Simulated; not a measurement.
# MgMo3, r2SCAN: a self-consistent calculation at fixed positions

Program: an electronic-structure code (development build), plane waves with its own PAW datasets. The cell is a known structure type with other elements put in, at an estimated volume. It was generated, and needn't be a real material.

## Input

Lengths are in Å, energies in eV and positions fractional. Keys for the starting density, mixing and convergence are left out.

```yaml
crystal:
  lattice:
    - [3.8672056, 0.0, 0.0]
    - [0.0, 3.8672056, 0.0]
    - [0.0, 0.0, 3.70773358]
  atoms:
    - { symbol: Mg, position: [0.0, 0.0, 0.0] }
    - { symbol: Mo, position: [0.5, 0.5, 0.0] }
    - { symbol: Mo, position: [0.0, 0.5, 0.5] }
    - { symbol: Mo, position: [0.5, 0.0, 0.5] }
kpoints:
  mp_grid: { grid: [5, 5, 5], shift: [0.0, 0.0, 0.0] }
magnetization:
  spin_polarized: false
scf:
  occupations: { method: fermi_dirac }
  lower_state_search: "off"
hamiltonian:
  pseudopotentials: { kind: paw }
  xc: r2scan
basis:
  ecutwfc: 500
```

## Result

- Free energy: -16826.4271 eV per cell, -4206.6068 eV per atom (its zero depends on the PAW datasets)
- Energy extrapolated to zero smearing: -16826.3718 eV per cell
- Valence electrons: 52
- k-points at the start of the run: 18
- Spin: not polarised

Electrons near each atom are the smooth valence density's integral over a sphere (radii in Å: Mg 1.40, Mo 1.40). The spheres may overlap, only waves up to 11 Å⁻¹ are summed, and the values aren't ionic charges.

| Atom | Electrons |
|---|---|
| Mg 1 | 9.96 |
| Mo 2 | 13.13 |
| Mo 3 | 13.10 |
| Mo 4 | 13.10 |

Long-wave Fourier components of the smooth valence density, as its integral over the cell times exp(-iG·r), in electrons:

| h k l | d, Å | Re | Im |
|---|---|---|---|
| 0 1 0 | 3.867 | -1.66 | 0.00 |
| 1 0 0 | 3.867 | -1.66 | 0.00 |
| 0 0 1 | 3.708 | -1.51 | 0.00 |
| 1 1 0 | 2.735 | -0.11 | 0.00 |
| 1 -1 0 | 2.735 | -0.11 | 0.00 |
| 1 1 1 | 2.201 | 21.4 | 0.00 |
| 1 1 -1 | 2.201 | 21.4 | 0.00 |
| 1 -1 1 | 2.201 | 21.4 | 0.00 |
| 1 -1 -1 | 2.201 | 21.4 | 0.00 |
| 0 2 0 | 1.934 | 17.7 | 0.00 |
| 2 0 0 | 1.934 | 17.7 | 0.00 |
| 0 0 2 | 1.854 | 16.6 | 0.00 |
| 1 2 0 | 1.730 | 2.07 | 0.00 |
| 1 -2 0 | 1.730 | 2.07 | 0.00 |

This state isn't known to be the ground state.
